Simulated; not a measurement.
# SC3BOH6F, r2SCAN: a self-consistent calculation at fixed positions

Program: an electronic-structure code (development build), plane waves with its own PAW datasets. The system is an isolated atom, molecule or cluster in a periodic box.

## Input

Lengths are in Å, energies in eV and positions fractional. Keys for the starting density, mixing and convergence are left out.

```yaml
crystal:
  lattice:
    - [12.661024, 0.0, 0.0]
    - [0.0, 10.717477, 0.0]
    - [0.0, 0.0, 11.419596]
  atoms:
    - { symbol: S, position: [0.294223509, 0.546196539, 0.464298773] }
    - { symbol: C, position: [0.348295615, 0.424342218, 0.424145069] }
    - { symbol: B, position: [0.489320388, 0.432471826, 0.430174432] }
    - { symbol: O, position: [0.544099778, 0.420101713, 0.548102772] }
    - { symbol: C, position: [0.55296663, 0.539842967, 0.585363734] }
    - { symbol: C, position: [0.652372848, 0.601245368, 0.533298707] }
    - { symbol: H, position: [0.328355935, 0.347579103, 0.376146742] }
    - { symbol: F, position: [0.541537903, 0.439435203, 0.326208632] }
    - { symbol: H, position: [0.490941367, 0.590980863, 0.570802167] }
    - { symbol: H, position: [0.572902047, 0.515316961, 0.673791368] }
    - { symbol: H, position: [0.685414932, 0.652420897, 0.59049918] }
    - { symbol: H, position: [0.705776491, 0.524173262, 0.499319939] }
    - { symbol: H, position: [0.628386609, 0.638860709, 0.451180441] }
kpoints:
  mp_grid: { grid: [1, 1, 1], shift: [0.0, 0.0, 0.0] }
magnetization:
  spin_polarized: false
scf:
  occupations: { method: cold, width: 0.036 }
  lower_state_search: "off"
hamiltonian:
  pseudopotentials: { kind: paw }
  xc: r2scan
basis:
  ecutwfc: 500
```

## Result

- Free energy: -3289.1491 eV per cell, -253.0115 eV per atom (its zero depends on the PAW datasets)
- Energy extrapolated to zero smearing: -3289.1491 eV per cell
- Valence electrons: 40
- k-points at the start of the run: 1
- Spin: not polarised

Electrons near each atom are the smooth valence density's integral over a sphere (radii in Å: S 1.32, C 1.06, B 1.15, O 0.95, H 0.66, F 0.96). The spheres may overlap, only waves up to 11 Å⁻¹ are summed, and the values aren't ionic charges.

| Atom | Electrons |
|---|---|
| S 1 | 5.76 |
| C 2 | 4.36 |
| B 3 | 4.03 |
| O 4 | 5.99 |
| C 5 | 5.13 |
| C 6 | 4.79 |
| H 7 | 0.96 |
| F 8 | 6.82 |
| H 9 | 1.06 |
| H 10 | 0.92 |
| H 11 | 1.07 |
| H 12 | 0.83 |
| H 13 | 0.92 |

Long-wave Fourier components of the smooth valence density, as its integral over the cell times exp(-iG·r), in electrons:

| h k l | d, Å | Re | Im |
|---|---|---|---|
| 1 0 0 | 12.661 | -28.4 | 1.10 |
| 0 0 1 | 11.420 | -32.0 | -4.92 |
| 0 1 0 | 10.717 | -34.1 | -1.93 |
| 1 0 1 | 8.480 | 18.0 | 3.10 |
| 1 0 -1 | 8.480 | 25.8 | -3.74 |
| 1 1 0 | 8.180 | 21.8 | 3.00 |
| 1 -1 0 | 8.180 | 27.1 | -4.11 |
| 0 1 1 | 7.815 | 23.0 | 4.77 |
| 0 1 -1 | 7.815 | 31.3 | -3.95 |
| 1 1 1 | 6.650 | -9.83 | -5.63 |
| 1 1 -1 | 6.650 | -22.6 | 1.12 |
| 1 -1 1 | 6.650 | -21.2 | -0.81 |
| 1 -1 -1 | 6.650 | -20.9 | 4.60 |
| 2 0 0 | 6.330 | 8.58 | -7.55 |

This state isn't known to be the ground state.
